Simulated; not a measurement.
# Bi2Sn2, a composed functional: a self-consistent calculation at fixed positions

Program: an electronic-structure code (development build), plane waves with its own PAW datasets. The cell is a known structure type with other elements put in, then strained and with its atoms displaced. It was generated, and needn't be a real material.

## Input

Lengths are in Å, energies in eV and positions fractional. Keys for the starting density, mixing and convergence are left out.

```yaml
crystal:
  lattice:
    - [5.26749, 0.001559, -0.001612]
    - [0.001559, 5.267506, -0.001474]
    - [-0.00138, -0.001261, 4.512745]
  atoms:
    - { symbol: Bi, position: [0.504921, 0.497602, 0.079585] }
    - { symbol: Sn, position: [0.991172, 0.510491, 0.558714] }
    - { symbol: Sn, position: [0.504419, 0.962063, 0.457631] }
    - { symbol: Bi, position: [0.027808, 0.018087, 0.950474] }
kpoints:
  mp_grid: { grid: [4, 4, 4], shift: [0.0, 0.0, 0.0] }
magnetization:
  spin_polarized: false
scf:
  occupations: { method: gaussian, width: 0.0115 }
  lower_state_search: "off"
hamiltonian:
  pseudopotentials: { kind: paw }
  xc: { exchange: { rpw86: 0.14, slater: 0.86 }, correlation: vwn5 }
basis:
  ecutwfc: 420
```

## Result

- Free energy: -36141.8917 eV per cell, -9035.4729 eV per atom (its zero depends on the PAW datasets)
- Energy extrapolated to zero smearing: -36141.8915 eV per cell
- Valence electrons: 58
- k-points at the start of the run: 36
- Spin: not polarised

Electrons near each atom are the smooth valence density's integral over a sphere (radii in Å: Bi 1.40, Sn 1.40). The spheres may overlap, only waves up to 11 Å⁻¹ are summed, and the values aren't ionic charges.

| Atom | Electrons |
|---|---|
| Bi 1 | 12.79 |
| Sn 2 | 12.11 |
| Sn 3 | 12.12 |
| Bi 4 | 12.78 |

Long-wave Fourier components of the smooth valence density, as its integral over the cell times exp(-iG·r), in electrons:

| h k l | d, Å | Re | Im |
|---|---|---|---|
| 0 1 0 | 5.268 | -0.37 | 1.91 |
| 1 0 0 | 5.268 | -0.19 | -0.75 |
| 0 0 1 | 4.513 | -0.17 | -0.85 |
| 1 1 0 | 3.726 | -0.03 | -4.79 |
| 1 -1 0 | 3.724 | 0.53 | 0.32 |
| 1 0 -1 | 3.428 | 0.34 | -14.6 |
| 0 1 -1 | 3.428 | -0.04 | -5.20 |
| 0 1 1 | 3.426 | 1.15 | -2.19 |
| 1 0 1 | 3.426 | 1.34 | 10.7 |
| 1 1 -1 | 2.874 | 28.0 | 1.56 |
| 1 -1 -1 | 2.872 | 27.3 | 0.28 |
| 1 -1 1 | 2.872 | 29.0 | -3.94 |
| 1 1 1 | 2.872 | 28.2 | -2.85 |
| 0 2 0 | 2.634 | 26.8 | 1.04 |

This state isn't known to be the ground state.
